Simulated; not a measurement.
# IrO6Ba2Sr, PBE: a self-consistent calculation at fixed positions

Program: an electronic-structure code (development build), plane waves with its own PAW datasets. The cell is strained, with displaced atoms. It was generated, and needn't be a real material.

## Input

Lengths are in Å, energies in eV and positions fractional. Keys for the starting density, mixing and convergence are left out.

```yaml
crystal:
  lattice:
    - [6.047197, -0.002198, -0.034032]
    - [2.977704, 5.276072, -0.002874]
    - [2.951032, 1.753943, 5.009397]
  atoms:
    - { symbol: Ir, position: [0.504352, 0.508068, 0.497017] }
    - { symbol: O, position: [0.737217, 0.730586, 0.253996] }
    - { symbol: O, position: [0.314709, 0.729617, 0.698572] }
    - { symbol: O, position: [0.715447, 0.286786, 0.727681] }
    - { symbol: O, position: [0.257465, 0.275515, 0.734714] }
    - { symbol: O, position: [0.238836, 0.719401, 0.292248] }
    - { symbol: O, position: [0.743983, 0.262311, 0.266818] }
    - { symbol: Ba, position: [0.275431, 0.235432, 0.261158] }
    - { symbol: Ba, position: [0.779934, 0.718806, 0.73832] }
    - { symbol: Sr, position: [0.993423, 0.004011, 0.005025] }
kpoints:
  mp_grid: { grid: [4, 4, 4], shift: [0.5, 0.5, 0.5] }
magnetization:
  spin_polarized: false
scf:
  occupations: { method: fermi_dirac, width: 0.1046 }
  lower_state_search: "off"
hamiltonian:
  pseudopotentials: { kind: paw }
  xc: pbe
basis:
  ecutwfc: 420
```

## Result

- Free energy: -30788.2956 eV per cell, -3078.8296 eV per atom (its zero depends on the PAW datasets)
- Energy extrapolated to zero smearing: -30788.1454 eV per cell
- Valence electrons: 83
- k-points at the start of the run: 32
- Spin: not polarised

Electrons near each atom are the smooth valence density's integral over a sphere (radii in Å: Ir 1.40, O 0.95, Ba 1.40, Sr 1.40). The spheres may overlap, only waves up to 11 Å⁻¹ are summed, and the values aren't ionic charges.

| Atom | Electrons |
|---|---|
| Ir 1 | 16.63 |
| O 2 | 5.64 |
| O 3 | 5.71 |
| O 4 | 5.68 |
| O 5 | 5.61 |
| O 6 | 5.63 |
| O 7 | 5.62 |
| Ba 8 | 7.32 |
| Ba 9 | 7.34 |
| Sr 10 | 8.39 |

Long-wave Fourier components of the smooth valence density, as its integral over the cell times exp(-iG·r), in electrons:

| h k l | d, Å | Re | Im |
|---|---|---|---|
| 0 0 1 | 5.021 | -12.4 | -0.68 |
| 1 0 0 | 4.996 | -9.90 | 0.96 |
| 0 1 0 | 4.978 | -11.8 | 0.40 |
| 1 1 1 | 4.916 | -8.07 | 0.46 |
| 0 1 1 | 4.326 | 19.3 | -4.46 |
| 1 1 0 | 4.322 | 18.3 | -0.86 |
| 1 0 1 | 4.285 | 19.1 | 0.82 |
| 1 0 -1 | 3.087 | 13.6 | 3.10 |
| 0 1 -1 | 3.063 | 13.4 | -0.28 |
| 1 -1 0 | 3.053 | 13.3 | -0.95 |
| 1 1 2 | 3.035 | 13.0 | -0.65 |
| 1 2 1 | 3.029 | 12.6 | 0.04 |
| 2 1 1 | 3.023 | 12.3 | -6.48 |
| 1 1 -1 | 2.626 | -7.37 | 1.12 |

This state isn't known to be the ground state.
